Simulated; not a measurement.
# I2O2S2, PBE0: a self-consistent calculation at fixed positions

Program: an electronic-structure code (development build), plane waves with its own PAW datasets. The cell is a known structure type with other elements put in, at an estimated volume. It was generated, and needn't be a real material.

## Input

Lengths are in Å, energies in eV and positions fractional. Keys for the starting density, mixing and convergence are left out.

```yaml
crystal:
  lattice:
    - [3.902369, 0.0, 0.0]
    - [0.0, 3.480231, 0.0]
    - [0.0, 0.0, 8.335785]
  atoms:
    - { symbol: I, position: [0.0, 0.5, 0.113] }
    - { symbol: I, position: [0.5, 0.0, 0.887] }
    - { symbol: O, position: [0.0, 0.0, 0.98] }
    - { symbol: O, position: [0.5, 0.5, 0.02] }
    - { symbol: S, position: [0.0, 0.0, 0.336] }
    - { symbol: S, position: [0.5, 0.5, 0.664] }
kpoints:
  mp_grid: { grid: [3, 3, 1], shift: [0, 0, 0] }
magnetization:
  spin_polarized: false
scf:
  occupations: { method: fermi_dirac }
hamiltonian:
  pseudopotentials: { kind: paw }
  xc: pbe0
basis:
  ecutwfc: 420
```

## Result

The hybrid ran on the mesh above. Its free energy and density were then corrected to a 5×5×2 mesh, by adding the change that a PBE run showed between the two meshes.

- Free energy: -17958.2537 eV per cell, -2993.0423 eV per atom (its zero depends on the PAW datasets)
- Valence electrons: 58
- k-points at the start of the run: 4
- Spin: not polarised

Electrons near each atom are the smooth valence density's integral over a sphere (radii in Å: I 1.40, O 0.95, S 1.32). The spheres may overlap, only waves up to 11 Å⁻¹ are summed, and the values aren't ionic charges.

| Atom | Electrons |
|---|---|
| I 1 | 15.41 |
| I 2 | 15.41 |
| O 3 | 5.92 |
| O 4 | 5.92 |
| S 5 | 5.16 |
| S 6 | 5.16 |

Long-wave Fourier components of the smooth valence density, as its integral over the cell times exp(-iG·r), in electrons:

| h k l | d, Å | Re | Im |
|---|---|---|---|
| 0 0 1 | 8.336 | 29.3 | 0.00 |
| 0 0 2 | 4.168 | 9.80 | 0.00 |
| 1 0 1 | 3.534 | 0.00 | -19.0 |
| 1 0 -1 | 3.534 | 0.00 | 19.0 |
| 0 1 1 | 3.212 | 0.00 | 9.78 |
| 0 1 -1 | 3.212 | 0.00 | -9.78 |
| 1 0 2 | 2.849 | 0.00 | -12.7 |
| 1 0 -2 | 2.849 | 0.00 | 12.7 |
| 0 0 3 | 2.779 | 2.50 | 0.00 |
| 0 1 2 | 2.671 | 0.00 | 23.5 |
| 0 1 -2 | 2.671 | 0.00 | -23.5 |
| 1 1 0 | 2.597 | -5.65 | 0.00 |
| 1 -1 0 | 2.597 | -5.65 | 0.00 |
| 1 1 1 | 2.480 | -6.67 | 0.00 |

This state isn't known to be the ground state.
